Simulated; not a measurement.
# Li2V2Si2O6, PBEsol: a self-consistent calculation at fixed positions

Program: an electronic-structure code (development build), plane waves with its own PAW datasets. The cell is a known structure type with other elements put in, at an estimated volume. It was generated, and needn't be a real material.

## Input

Lengths are in Å, energies in eV and positions fractional. Keys for the starting density, mixing and convergence are left out.

```yaml
crystal:
  lattice:
    - [5.00480486, 0.0, 0.0]
    - [2.45630347, 4.43493269, 0.0]
    - [1.96943318, 1.61389243, 5.84620914]
  atoms:
    - { symbol: Li, position: [0.7419, 0.1288, 0.1632] }
    - { symbol: Li, position: [0.2581, 0.8712, 0.8368] }
    - { symbol: V, position: [0.3572, 0.7275, 0.3424] }
    - { symbol: V, position: [0.6428, 0.2725, 0.6576] }
    - { symbol: Si, position: [0.0705, 0.403, 0.2692] }
    - { symbol: Si, position: [0.9295, 0.597, 0.7308] }
    - { symbol: O, position: [0.1246, 0.688, 0.20826] }
    - { symbol: O, position: [0.8754, 0.312, 0.79174] }
    - { symbol: O, position: [0.3294, 0.0983, 0.2598] }
    - { symbol: O, position: [0.6706, 0.9017, 0.7402] }
    - { symbol: O, position: [0.2565, 0.5768, 0.66029] }
    - { symbol: O, position: [0.7435, 0.4232, 0.33971] }
kpoints:
  mp_grid: { grid: [4, 4, 3], shift: [0.5, 0.5, 0.5] }
magnetization:
  spin_polarized: false
scf:
  occupations: { method: fermi_dirac, width: 0.0293 }
  lower_state_search: "off"
hamiltonian:
  pseudopotentials: { kind: paw }
  xc: pbesol
basis:
  ecutwfc: 420
```

## Result

- Free energy: -10782.4632 eV per cell, -898.5386 eV per atom (its zero depends on the PAW datasets)
- Energy extrapolated to zero smearing: -10782.4510 eV per cell
- Valence electrons: 76
- k-points at the start of the run: 24
- Spin: not polarised

Electrons near each atom are the smooth valence density's integral over a sphere (radii in Å: Li 1.40, V 1.40, Si 1.40, O 0.95). The spheres may overlap, only waves up to 11 Å⁻¹ are summed, and the values aren't ionic charges.

| Atom | Electrons |
|---|---|
| Li 1 | 2.98 |
| Li 2 | 2.98 |
| V 3 | 14.38 |
| V 4 | 14.38 |
| Si 5 | 8.36 |
| Si 6 | 8.36 |
| O 7 | 6.02 |
| O 8 | 6.02 |
| O 9 | 6.07 |
| O 10 | 6.07 |
| O 11 | 6.05 |
| O 12 | 6.05 |

Long-wave Fourier components of the smooth valence density, as its integral over the cell times exp(-iG·r), in electrons:

| h k l | d, Å | Re | Im |
|---|---|---|---|
| 0 0 1 | 5.846 | -14.2 | 0.00 |
| 1 0 0 | 4.322 | -7.16 | 0.00 |
| 0 1 0 | 4.275 | -7.99 | 0.00 |
| 1 1 1 | 4.142 | -18.0 | 0.00 |
| 0 1 1 | 3.994 | 17.5 | 0.00 |
| 1 1 0 | 3.987 | 16.0 | 0.00 |
| 1 0 1 | 3.774 | -9.06 | 0.00 |
| 1 0 -1 | 3.238 | 23.8 | 0.00 |
| 0 1 -1 | 3.082 | -4.19 | 0.00 |
| 1 1 2 | 2.985 | 19.8 | 0.00 |
| 0 0 2 | 2.923 | -29.8 | 0.00 |
| 1 1 -1 | 2.817 | 0.05 | 0.00 |
| 0 1 2 | 2.783 | -8.25 | 0.00 |
| 1 0 2 | 2.623 | 6.66 | 0.00 |

This state isn't known to be the ground state.
